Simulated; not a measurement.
# Cl2O5Sr3Co2, a composed functional: a self-consistent calculation at fixed positions

Program: an electronic-structure code (development build), plane waves with its own PAW datasets. The cell is disordered. It was generated, and needn't be a real material.

## Input

Lengths are in Å, energies in eV and positions fractional. Keys for the starting density, mixing and convergence are left out.

```yaml
crystal:
  lattice:
    - [5.417311, -0.056927, -0.547044]
    - [0.021254, 6.902481, -0.77829]
    - [-0.253017, -0.287311, 5.490937]
  atoms:
    - { symbol: Cl, position: [0.10164, 0.962658, 0.083255] }
    - { symbol: Cl, position: [0.900987, 0.474475, 0.61874] }
    - { symbol: O, position: [0.683754, 0.627609, 0.350259] }
    - { symbol: Sr, position: [0.300318, 0.581195, 0.00319] }
    - { symbol: Sr, position: [0.076636, 0.843252, 0.549408] }
    - { symbol: Sr, position: [0.678824, 0.153506, 0.863492] }
    - { symbol: Co, position: [0.534003, 0.342802, 0.373423] }
    - { symbol: Co, position: [0.076499, 0.301512, 0.273571] }
    - { symbol: O, position: [0.57141, 0.83464, 0.53944] }
    - { symbol: O, position: [0.214763, 0.180928, 0.923672] }
    - { symbol: O, position: [0.824807, 0.139532, 0.431071] }
    - { symbol: O, position: [0.41145, 0.058188, 0.423166] }
kpoints:
  mp_grid: { grid: [4, 3, 4], shift: [0.5, 0.0, 0.0] }
magnetization:
  spin_polarized: false
scf:
  occupations: { method: fermi_dirac }
  lower_state_search: "off"
hamiltonian:
  pseudopotentials: { kind: paw }
  xc: { exchange: r2scan, correlation: pbe }
basis:
  ecutwfc: 500
```

## Result

- Free energy: -25929.1582 eV per cell, -2160.7632 eV per atom (its zero depends on the PAW datasets)
- Energy extrapolated to zero smearing: -25928.9687 eV per cell
- Valence electrons: 108
- k-points at the start of the run: 24
- Spin: not polarised

Electrons near each atom are the smooth valence density's integral over a sphere (radii in Å: Cl 1.28, O 0.95, Sr 1.40, Co 1.39). The spheres may overlap, only waves up to 11 Å⁻¹ are summed, and the values aren't ionic charges.

| Atom | Electrons |
|---|---|
| Cl 1 | 6.44 |
| Cl 2 | 6.41 |
| O 3 | 5.51 |
| Sr 4 | 8.05 |
| Sr 5 | 8.07 |
| Sr 6 | 8.07 |
| Co 7 | 16.47 |
| Co 8 | 16.43 |
| O 9 | 5.42 |
| O 10 | 5.57 |
| O 11 | 5.56 |
| O 12 | 5.47 |

Long-wave Fourier components of the smooth valence density, as its integral over the cell times exp(-iG·r), in electrons:

| h k l | d, Å | Re | Im |
|---|---|---|---|
| 0 1 0 | 6.851 | -1.31 | -26.4 |
| 1 0 0 | 5.386 | 0.79 | -3.65 |
| 0 0 1 | 5.371 | -20.7 | -22.7 |
| 0 1 -1 | 4.613 | 18.7 | -8.55 |
| 1 -1 0 | 4.277 | 3.80 | -1.32 |
| 1 1 0 | 4.193 | 3.70 | -2.97 |
| 1 0 -1 | 4.117 | 12.8 | -16.6 |
| 0 1 1 | 3.924 | -15.0 | 10.5 |
| 1 1 -1 | 3.716 | 10.5 | 1.56 |
| 1 0 1 | 3.552 | 3.84 | -15.0 |
| 0 2 0 | 3.425 | -12.4 | 6.74 |
| 1 -1 -1 | 3.368 | -0.56 | 23.3 |
| 1 -1 1 | 3.324 | 5.40 | -1.62 |
| 0 2 -1 | 3.132 | -6.15 | -26.8 |

This state isn't known to be the ground state.
